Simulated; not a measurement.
# O8Na4Mn4, PBE +U: a self-consistent calculation at fixed positions

Program: an electronic-structure code (development build), plane waves with its own PAW datasets. The cell matches entry 1527919 of the Crystallography Open Database, at 1.042 times its volume per atom.

## Input

Lengths are in Å, energies in eV and positions fractional. Keys for the starting density, mixing and convergence are left out.

```yaml
crystal:
  lattice:
    - [4.83596694, 0.0, 0.0]
    - [0.0, 2.89144187, 0.0]
    - [0.0, 0.0, 12.79452888]
  atoms:
    - { symbol: O, position: [0.25, 0.75, 0.4375], spin: 0.0 }
    - { symbol: O, position: [0.25, 0.75, 0.9375], spin: 0.0 }
    - { symbol: O, position: [0.75, 0.25, 0.0625], spin: 0.0 }
    - { symbol: O, position: [0.75, 0.25, 0.5625], spin: 0.0 }
    - { symbol: Na, position: [0.25, 0.25, 0.0625], spin: 0.0 }
    - { symbol: Na, position: [0.25, 0.25, 0.5625], spin: 0.0 }
    - { symbol: Na, position: [0.75, 0.75, 0.4375], spin: 0.0 }
    - { symbol: Na, position: [0.75, 0.75, 0.9375], spin: 0.0 }
    - { symbol: Mn, position: [0.25, 0.25, 0.3125], spin: 4.5 }
    - { symbol: Mn, position: [0.25, 0.25, 0.8125], spin: 4.5 }
    - { symbol: Mn, position: [0.75, 0.75, 0.1875], spin: -4.5 }
    - { symbol: Mn, position: [0.75, 0.75, 0.6875], spin: -4.5 }
    - { symbol: O, position: [0.25, 0.75, 0.1875], spin: 0.0 }
    - { symbol: O, position: [0.25, 0.75, 0.6875], spin: 0.0 }
    - { symbol: O, position: [0.75, 0.25, 0.3125], spin: 0.0 }
    - { symbol: O, position: [0.75, 0.25, 0.8125], spin: 0.0 }
kpoints:
  mp_grid: { grid: [4, 6, 2], shift: [0.5, 0.5, 0.0] }
magnetization:
  spin_polarized: true
scf:
  occupations: { method: fermi_dirac }
hamiltonian:
  pseudopotentials: { kind: paw }
  xc: pbe
  hubbard:
    projectors: all-electron-ortho-atomic
    sites: [{ species: Mn, l: d, u_eff: 3.43 }]
basis:
  ecutwfc: 420
```

## Result

- Free energy: -26077.1519 eV per cell, -1629.8220 eV per atom (its zero depends on the PAW datasets)
- Energy extrapolated to zero smearing: -26077.1230 eV per cell
- Valence electrons: 144
- k-points at the start of the run: 12
- Spin: collinear
- Total spin moment of the cell: about 0.0 μB

Electrons near each atom are the smooth valence density's integral over a sphere (radii in Å: O 0.95, Na 1.40, Mn 1.40). The spheres may overlap, only waves up to 11 Å⁻¹ are summed, and the values aren't ionic charges. The spin moments are the program's own, from other spheres that don't overlap.

| Atom | Electrons | Spin moment, μB |
|---|---|---|
| O 1 | 5.58 | -0.22 |
| O 2 | 5.58 | -0.22 |
| O 3 | 5.58 | 0.22 |
| O 4 | 5.58 | 0.22 |
| Na 5 | 8.83 | 0.00 |
| Na 6 | 8.83 | 0.00 |
| Na 7 | 8.83 | 0.00 |
| Na 8 | 8.83 | 0.00 |
| Mn 9 | 14.07 | 3.80 |
| Mn 10 | 14.07 | 3.80 |
| Mn 11 | 14.07 | -3.80 |
| Mn 12 | 14.07 | -3.80 |
| O 13 | 5.61 | -0.17 |
| O 14 | 5.61 | -0.17 |
| O 15 | 5.61 | 0.17 |
| O 16 | 5.61 | 0.17 |

Long-wave Fourier components of the smooth valence density, as its integral over the cell times exp(-iG·r), in electrons:

| h k l | d, Å | Re | Im |
|---|---|---|---|
| 0 0 2 | 6.397 | -14.6 | 0.00 |
| 1 0 2 | 3.858 | 12.0 | 0.00 |
| 1 0 -2 | 3.858 | -12.0 | 0.00 |
| 0 0 4 | 3.199 | -0.02 | 0.00 |
| 1 0 4 | 2.668 | -30.3 | 0.00 |
| 1 0 -4 | 2.668 | 30.3 | 0.00 |
| 0 1 2 | 2.635 | 8.71 | 0.00 |
| 0 1 -2 | 2.635 | -8.71 | 0.00 |
| 1 1 0 | 2.482 | -29.7 | 0.00 |
| 1 -1 0 | 2.482 | 29.7 | 0.00 |
| 2 0 0 | 2.418 | -89.6 | 0.00 |
| 1 1 2 | 2.314 | 7.59 | 0.00 |
| 1 1 -2 | 2.314 | 7.59 | 0.00 |
| 1 -1 2 | 2.314 | -7.59 | 0.00 |

This state isn't known to be the ground state.
